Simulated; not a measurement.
# C4H6F2, BLYP: a self-consistent calculation at fixed positions

Program: an electronic-structure code (development build), plane waves with its own PAW datasets. The system is an isolated atom, molecule or cluster in a periodic box.

## Input

Lengths are in Å, energies in eV and positions fractional. Keys for the starting density, mixing and convergence are left out.

```yaml
crystal:
  lattice:
    - [11.573341, 0.0, 0.0]
    - [0.0, 11.312318, 0.0]
    - [0.0, 0.0, 13.367988]
  atoms:
    - { symbol: C, position: [0.456651078, 0.472189836, 0.453497885] }
    - { symbol: C, position: [0.413925323, 0.526268946, 0.374566527] }
    - { symbol: C, position: [0.523556421, 0.540425659, 0.532872466] }
    - { symbol: C, position: [0.556723446, 0.458194641, 0.618438631] }
    - { symbol: H, position: [0.446742893, 0.376313064, 0.460615322] }
    - { symbol: H, position: [0.367825766, 0.477246486, 0.318445304] }
    - { symbol: H, position: [0.420264557, 0.620595738, 0.368619535] }
    - { symbol: F, position: [0.617981613, 0.590789663, 0.492057281] }
    - { symbol: F, position: [0.45517791, 0.623686936, 0.566569684] }
    - { symbol: H, position: [0.577521254, 0.507660371, 0.681554696] }
    - { symbol: H, position: [0.486925362, 0.399443052, 0.635007822] }
    - { symbol: H, position: [0.632174234, 0.40728271, 0.596357429] }
kpoints:
  mp_grid: { grid: [1, 1, 1], shift: [0.0, 0.0, 0.0] }
magnetization:
  spin_polarized: false
scf:
  occupations: { method: fixed }
  lower_state_search: "off"
hamiltonian:
  pseudopotentials: { kind: paw }
  xc: blyp
basis:
  ecutwfc: 420
```

## Result

- Free energy: -2723.5051 eV per cell, -226.9588 eV per atom (its zero depends on the PAW datasets)
- Valence electrons: 36
- k-points at the start of the run: 1
- Spin: not polarised

Electrons near each atom are the smooth valence density's integral over a sphere (radii in Å: C 1.06, H 0.66, F 0.96). The spheres may overlap, only waves up to 11 Å⁻¹ are summed, and the values aren't ionic charges.

| Atom | Electrons |
|---|---|
| C 1 | 4.67 |
| C 2 | 4.63 |
| C 3 | 5.51 |
| C 4 | 4.75 |
| H 5 | 0.87 |
| H 6 | 0.89 |
| H 7 | 0.89 |
| F 8 | 6.86 |
| F 9 | 6.91 |
| H 10 | 0.94 |
| H 11 | 0.90 |
| H 12 | 0.88 |

Long-wave Fourier components of the smooth valence density, as its integral over the cell times exp(-iG·r), in electrons:

| h k l | d, Å | Re | Im |
|---|---|---|---|
| 0 0 1 | 13.368 | -30.2 | 2.33 |
| 1 0 0 | 11.573 | -30.9 | 1.26 |
| 0 1 0 | 11.312 | -30.6 | 7.39 |
| 1 0 1 | 8.750 | 22.6 | -4.47 |
| 1 0 -1 | 8.750 | 29.4 | 0.77 |
| 0 1 1 | 8.635 | 25.3 | -8.59 |
| 0 1 -1 | 8.635 | 25.7 | -5.59 |
| 1 1 0 | 8.090 | 25.7 | -7.36 |
| 1 -1 0 | 8.090 | 26.7 | 5.06 |
| 1 1 1 | 6.921 | -17.4 | 10.2 |
| 1 1 -1 | 6.921 | -24.7 | 5.00 |
| 1 -1 1 | 6.921 | -19.9 | -3.23 |
| 1 -1 -1 | 6.921 | -25.6 | -5.32 |
| 0 0 2 | 6.684 | 17.3 | -4.08 |

This state isn't known to be the ground state.
